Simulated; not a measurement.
# P2Rb2H4O7, r2SCAN: a self-consistent calculation at fixed positions

Program: an electronic-structure code (development build), plane waves with its own PAW datasets. The cell is a crystal's, with a point defect. It was generated, and needn't be a real material.

## Input

Lengths are in Å, energies in eV and positions fractional. Keys for the starting density, mixing and convergence are left out.

```yaml
crystal:
  lattice:
    - [6.148251, -0.066298, 4.522097]
    - [-0.049183, 6.139198, -0.023704]
    - [-1.582162, -0.004865, 4.528541]
  atoms:
    - { symbol: P, position: [0.24466, 0.751025, 0.289043] }
    - { symbol: P, position: [0.753598, 0.253477, 0.713196] }
    - { symbol: Rb, position: [0.26367, 0.250425, 0.787215] }
    - { symbol: Rb, position: [0.739917, 0.749231, 0.208936] }
    - { symbol: H, position: [0.411172, 0.753022, 0.794736] }
    - { symbol: H, position: [0.586598, 0.251454, 0.205512] }
    - { symbol: O, position: [0.599984, 0.249783, 0.99586] }
    - { symbol: O, position: [0.336989, 0.751322, 0.513566] }
    - { symbol: O, position: [0.666672, 0.249703, 0.481876] }
    - { symbol: H, position: [0.002584, 0.500609, 0.503593] }
    - { symbol: H, position: [0.996717, 0.000625, 0.501662] }
    - { symbol: O, position: [0.133203, 0.554947, 0.294467] }
    - { symbol: O, position: [0.867713, 0.046856, 0.712028] }
    - { symbol: O, position: [0.867831, 0.450104, 0.71743] }
    - { symbol: O, position: [0.13058, 0.949342, 0.287744] }
kpoints:
  mp_grid: { grid: [3, 3, 4], shift: [0.0, 0.0, 0.5] }
magnetization:
  spin_polarized: false
scf:
  occupations: { method: fermi_dirac, width: 0.0768 }
  lower_state_search: "off"
hamiltonian:
  pseudopotentials: { kind: paw }
  xc: r2scan
total_charge: -1
basis:
  ecutwfc: 500
```

## Result

- Free energy: -12116.7188 eV per cell, -807.7813 eV per atom (its zero depends on the PAW datasets)
- Energy extrapolated to zero smearing: -12116.6902 eV per cell
- Valence electrons: 75
- k-points at the start of the run: 18
- Spin: not polarised

Electrons near each atom are the smooth valence density's integral over a sphere (radii in Å: P 1.39, Rb 1.40, H 0.66, O 0.95). The spheres may overlap, only waves up to 11 Å⁻¹ are summed, and the values aren't ionic charges.

| Atom | Electrons |
|---|---|
| P 1 | 9.56 |
| P 2 | 10.73 |
| Rb 3 | 7.47 |
| Rb 4 | 7.47 |
| H 5 | 0.53 |
| H 6 | 1.00 |
| O 7 | 6.15 |
| O 8 | 5.99 |
| O 9 | 6.03 |
| H 10 | 0.75 |
| H 11 | 0.76 |
| O 12 | 6.07 |
| O 13 | 5.98 |
| O 14 | 6.05 |
| O 15 | 6.00 |

Long-wave Fourier components of the smooth valence density, as its integral over the cell times exp(-iG·r), in electrons:

| h k l | d, Å | Re | Im |
|---|---|---|---|
| 1 0 0 | 7.295 | 4.13 | 3.26 |
| 0 1 0 | 6.138 | 0.09 | -4.86 |
| 1 -1 0 | 4.738 | -12.0 | -4.33 |
| 1 1 0 | 4.657 | 12.1 | 4.17 |
| 0 0 1 | 4.585 | -9.68 | 0.31 |
| 1 0 1 | 4.527 | -12.1 | 3.00 |
| 0 1 1 | 3.679 | 18.3 | -5.02 |
| 0 1 -1 | 3.668 | -18.3 | -4.72 |
| 1 -1 1 | 3.657 | 5.05 | -4.03 |
| 2 0 0 | 3.647 | -17.9 | -4.12 |
| 1 1 1 | 3.630 | -5.04 | 3.21 |
| 1 0 -1 | 3.452 | 3.39 | 3.35 |
| 2 0 1 | 3.378 | -17.8 | -3.77 |
| 2 -1 0 | 3.160 | 6.81 | 1.29 |

This state isn't known to be the ground state.
